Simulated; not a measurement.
# Y2Ag2Se2F2, BLYP: a self-consistent calculation at fixed positions

Program: an electronic-structure code (development build), plane waves with its own PAW datasets. The cell is a known structure type with other elements put in, at an estimated volume. It was generated, and needn't be a real material.

## Input

Lengths are in Å, energies in eV and positions fractional. Keys for the starting density, mixing and convergence are left out.

```yaml
crystal:
  lattice:
    - [4.088905, 0.0, 0.0]
    - [0.0, 4.088905, 0.0]
    - [0.0, 0.0, 9.073255]
  atoms:
    - { symbol: "Y", position: [0.25, 0.25, 0.34758] }
    - { symbol: "Y", position: [0.75, 0.75, 0.65242] }
    - { symbol: Ag, position: [0.75, 0.25, 0.0] }
    - { symbol: Ag, position: [0.25, 0.75, 0.0] }
    - { symbol: Se, position: [0.75, 0.75, 0.1968] }
    - { symbol: Se, position: [0.25, 0.25, 0.8032] }
    - { symbol: F, position: [0.75, 0.25, 0.5] }
    - { symbol: F, position: [0.25, 0.75, 0.5] }
kpoints:
  mp_grid: { grid: [5, 5, 2], shift: [0.0, 0.0, 0.5] }
magnetization:
  spin_polarized: false
scf:
  occupations: { method: fermi_dirac, width: 0.094 }
  lower_state_search: "off"
hamiltonian:
  pseudopotentials: { kind: paw }
  xc: blyp
basis:
  ecutwfc: 420
```

## Result

- Free energy: -35523.6665 eV per cell, -4440.4583 eV per atom (its zero depends on the PAW datasets)
- Energy extrapolated to zero smearing: -35523.5909 eV per cell
- Valence electrons: 106
- k-points at the start of the run: 6
- Spin: not polarised

Electrons near each atom are the smooth valence density's integral over a sphere (radii in Å: Y 1.40, Ag 1.40, Se 1.40, F 0.96). The spheres may overlap, only waves up to 11 Å⁻¹ are summed, and the values aren't ionic charges.

| Atom | Electrons |
|---|---|
| Y 1 | 8.75 |
| Y 2 | 8.75 |
| Ag 3 | 18.14 |
| Ag 4 | 18.14 |
| Se 5 | 15.12 |
| Se 6 | 15.12 |
| F 7 | 6.73 |
| F 8 | 6.73 |

Long-wave Fourier components of the smooth valence density, as its integral over the cell times exp(-iG·r), in electrons:

| h k l | d, Å | Re | Im |
|---|---|---|---|
| 0 0 1 | 9.073 | 21.2 | 0.00 |
| 0 0 2 | 4.537 | 17.8 | 0.00 |
| 0 1 1 | 3.728 | 12.8 | 0.00 |
| 0 1 -1 | 3.728 | -12.8 | 0.00 |
| 1 0 1 | 3.728 | 12.8 | 0.00 |
| 1 0 -1 | 3.728 | -12.8 | 0.00 |
| 0 1 2 | 3.037 | 23.5 | 0.00 |
| 0 1 -2 | 3.037 | -23.5 | 0.00 |
| 1 0 2 | 3.037 | 23.5 | 0.00 |
| 1 0 -2 | 3.037 | -23.5 | 0.00 |
| 0 0 3 | 3.024 | 6.27 | 0.00 |
| 1 1 0 | 2.891 | 4.03 | 0.00 |
| 1 -1 0 | 2.891 | -4.03 | 0.00 |
| 1 1 1 | 2.755 | 11.9 | 0.00 |

This state isn't known to be the ground state.
